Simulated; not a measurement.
# RhAs, r2SCANh: a self-consistent calculation at fixed positions

Program: an electronic-structure code (development build), plane waves with its own PAW datasets. The cell is a known structure type with other elements put in, at an estimated volume. It was generated, and needn't be a real material.

## Input

Lengths are in Å, energies in eV and positions fractional. Keys for the starting density, mixing and convergence are left out.

```yaml
crystal:
  lattice:
    - [0.0, 2.743409, 2.743409]
    - [2.743409, 0.0, 2.743409]
    - [2.743409, 2.743409, 0.0]
  atoms:
    - { symbol: Rh, position: [0.0, 0.0, 0.0] }
    - { symbol: As, position: [0.25, 0.25, 0.25] }
kpoints:
  mp_grid: { grid: [3, 3, 3], shift: [0, 0, 0] }
magnetization:
  spin_polarized: false
scf:
  occupations: { method: fermi_dirac, width: 0.0585 }
hamiltonian:
  pseudopotentials: { kind: paw }
  xc: r2scanh
basis:
  ecutwfc: 500
```

## Result

The hybrid ran on the mesh above. Its free energy and density were then corrected to a 6×6×6 mesh, by adding the change that an r2SCAN run showed between the two meshes.

- Free energy: -11279.2908 eV per cell, -5639.6454 eV per atom (its zero depends on the PAW datasets)
- Valence electrons: 32
- k-points at the start of the run: 4
- Spin: not polarised

Electrons near each atom are the smooth valence density's integral over a sphere (radii in Å: Rh 1.40, As 1.40). The spheres may overlap, only waves up to 11 Å⁻¹ are summed, and the values aren't ionic charges.

| Atom | Electrons |
|---|---|
| Rh 1 | 16.47 |
| As 2 | 14.40 |

Long-wave Fourier components of the smooth valence density, as the integral over the cell of the density times exp(-iG·r), in electrons:

| h k l | d, Å | Re | Im |
|---|---|---|---|
| 1 1 1 | 3.168 | 11.2 | 10.3 |
| 0 0 1 | 3.168 | 11.2 | -10.3 |
| 0 1 0 | 3.168 | 11.2 | -10.3 |
| 1 0 0 | 3.168 | 11.2 | -10.3 |
| 0 1 1 | 2.743 | 0.48 | 0.00 |
| 1 0 1 | 2.743 | 0.48 | 0.00 |
| 1 1 0 | 2.743 | 0.48 | 0.00 |
| 1 1 2 | 1.940 | 13.3 | 0.00 |
| 1 2 1 | 1.940 | 13.3 | 0.00 |
| 1 -1 0 | 1.940 | 13.3 | 0.00 |
| 2 1 1 | 1.940 | 13.3 | 0.00 |
| 0 1 -1 | 1.940 | 13.3 | 0.00 |
| 1 0 -1 | 1.940 | 13.3 | 0.00 |
| 0 1 2 | 1.654 | 4.70 | 5.72 |

This state isn't known to be the ground state.
